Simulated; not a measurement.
# Li3SmBi2, r2SCAN: a self-consistent calculation at fixed positions

Program: an electronic-structure code (development build), plane waves with its own PAW datasets. The cell is strained, with displaced atoms. It was generated, and needn't be a real material.

## Input

Lengths are in Å, energies in eV and positions fractional. Keys for the starting density, mixing and convergence are left out.

```yaml
crystal:
  lattice:
    - [2.392725, 4.074212, 0.086053]
    - [-2.393088, 4.074422, 0.083495]
    - [0.00406, 0.155329, 7.446989]
  atoms:
    - { symbol: Li, position: [0.32463, 0.350764, 0.630418] }
    - { symbol: Li, position: [0.622155, 0.61856, 0.319245] }
    - { symbol: Li, position: [0.928412, 0.088994, 0.510597] }
    - { symbol: Sm, position: [0.921983, 0.070761, 0.005884] }
    - { symbol: Bi, position: [0.328868, 0.36279, 0.279589] }
    - { symbol: Bi, position: [0.666542, 0.713194, 0.759892] }
kpoints:
  mp_grid: { grid: [4, 4, 3], shift: [0.0, 0.0, 0.0] }
magnetization:
  spin_polarized: false
scf:
  occupations: { method: fermi_dirac, width: 0.0227 }
  lower_state_search: standard
hamiltonian:
  pseudopotentials: { kind: paw }
  xc: r2scan
basis:
  ecutwfc: 500
```

## Result

- Free energy: -33694.3965 eV per cell, -5615.7328 eV per atom (its zero depends on the PAW datasets)
- Energy extrapolated to zero smearing: -33694.3901 eV per cell
- Valence electrons: 55
- k-points at the start of the run: 26
- Spin: not polarised

Electrons near each atom are the smooth valence density's integral over a sphere (radii in Å: Li 1.40, Sm 1.40, Bi 1.40). The spheres may overlap, only waves up to 11 Å⁻¹ are summed, and the values aren't ionic charges.

| Atom | Electrons |
|---|---|
| Li 1 | 2.77 |
| Li 2 | 2.96 |
| Li 3 | 2.51 |
| Sm 4 | 13.63 |
| Bi 5 | 13.11 |
| Bi 6 | 13.02 |

Long-wave Fourier components of the smooth valence density, as its integral over the cell times exp(-iG·r), in electrons:

| h k l | d, Å | Re | Im |
|---|---|---|---|
| 0 0 1 | 7.442 | 6.84 | -0.61 |
| 0 1 0 | 4.126 | -0.39 | -3.97 |
| 1 0 0 | 4.126 | -1.18 | 5.57 |
| 1 1 0 | 4.072 | 0.90 | 2.66 |
| 0 0 2 | 3.721 | -7.94 | 3.25 |
| 1 0 1 | 3.643 | -4.89 | 6.82 |
| 0 1 1 | 3.640 | -4.15 | 3.37 |
| 1 1 1 | 3.636 | 21.1 | -6.41 |
| 0 1 -1 | 3.578 | 23.7 | -4.96 |
| 1 0 -1 | 3.575 | 22.5 | 6.40 |
| 1 1 -1 | 3.511 | -3.13 | 2.78 |
| 1 1 2 | 2.806 | 18.5 | -1.73 |
| 1 0 2 | 2.794 | 15.8 | 1.02 |
| 0 1 2 | 2.792 | 14.0 | -9.55 |

This state isn't known to be the ground state.
